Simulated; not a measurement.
# PdBrCl3K2, LDA with spin-orbit coupling: a self-consistent calculation at fixed positions

Program: an electronic-structure code (development build), plane waves with its own PAW datasets. The cell is a crystal's, with a point defect. It was generated, and needn't be a real material.

## Input

Lengths are in Å, energies in eV and positions fractional. Keys for the starting density, mixing and convergence are left out.

```yaml
crystal:
  lattice:
    - [7.126858, 0.034762, -0.007104]
    - [0.034762, 6.897568, -0.029719]
    - [-0.004131, -0.017283, 4.058631]
  atoms:
    - { symbol: Pd, position: [0.995521, 0.001187, 0.996276], spin: 1, spin_axis: [-0.00102, -0.00426, 0.99999] }
    - { symbol: Br, position: [0.232869, 0.234138, 0.997498] }
    - { symbol: Cl, position: [0.772103, 0.23931, 0.006572] }
    - { symbol: Cl, position: [0.768123, 0.768754, 0.993816] }
    - { symbol: Cl, position: [0.227256, 0.765461, 0.997784] }
    - { symbol: K, position: [0.496562, 0.997008, 0.47441] }
    - { symbol: K, position: [0.001416, 0.499498, 0.509433] }
kpoints:
  mp_grid: { grid: [3, 3, 5], shift: [0.5, 0.5, 0.0] }
magnetization:
  noncollinear: true
  spin_orbit: true
scf:
  occupations: { method: fermi_dirac }
hamiltonian:
  pseudopotentials: { kind: paw_fr }
  xc: lda
basis:
  ecutwfc: 420
```

## Result

- Free energy: -15674.6991 eV per cell, -2239.2427 eV per atom (its zero depends on the PAW datasets)
- Energy extrapolated to zero smearing: -15674.6988 eV per cell
- Valence electrons: 64
- k-points at the start of the run: 45
- Spin: spinor wavefunctions, with every site's spin moment under 0.01 μB

Electrons near each atom are the smooth valence density's integral over a sphere (radii in Å: Pd 1.40, Br 1.40, Cl 1.28, K 1.40). The spheres may overlap, only waves up to 11 Å⁻¹ are summed, and the values aren't ionic charges.

| Atom | Electrons |
|---|---|
| Pd 1 | 17.51 |
| Br 2 | 6.18 |
| Cl 3 | 6.23 |
| Cl 4 | 6.23 |
| Cl 5 | 6.22 |
| K 6 | 7.83 |
| K 7 | 7.84 |

Long-wave Fourier components of the smooth valence density, as its integral over the cell times exp(-iG·r), in electrons:

| h k l | d, Å | Re | Im |
|---|---|---|---|
| 1 0 0 | 7.127 | 19.6 | 0.45 |
| 0 1 0 | 6.897 | 18.7 | 0.21 |
| 1 1 0 | 4.981 | 1.77 | 0.12 |
| 1 -1 0 | 4.932 | 1.05 | 0.48 |
| 0 0 1 | 4.059 | 20.2 | -0.19 |
| 2 0 0 | 3.563 | 8.38 | 1.00 |
| 1 0 -1 | 3.530 | 14.8 | -0.47 |
| 1 0 1 | 3.524 | 14.9 | 2.67 |
| 0 1 -1 | 3.511 | 14.8 | 1.32 |
| 0 1 1 | 3.485 | 14.1 | -0.56 |
| 0 2 0 | 3.449 | 8.26 | 0.55 |
| 2 1 0 | 3.179 | 11.3 | 0.44 |
| 1 1 -1 | 3.158 | 23.2 | 0.01 |
| 2 -1 0 | 3.153 | 10.1 | 1.59 |

This state isn't known to be the ground state.
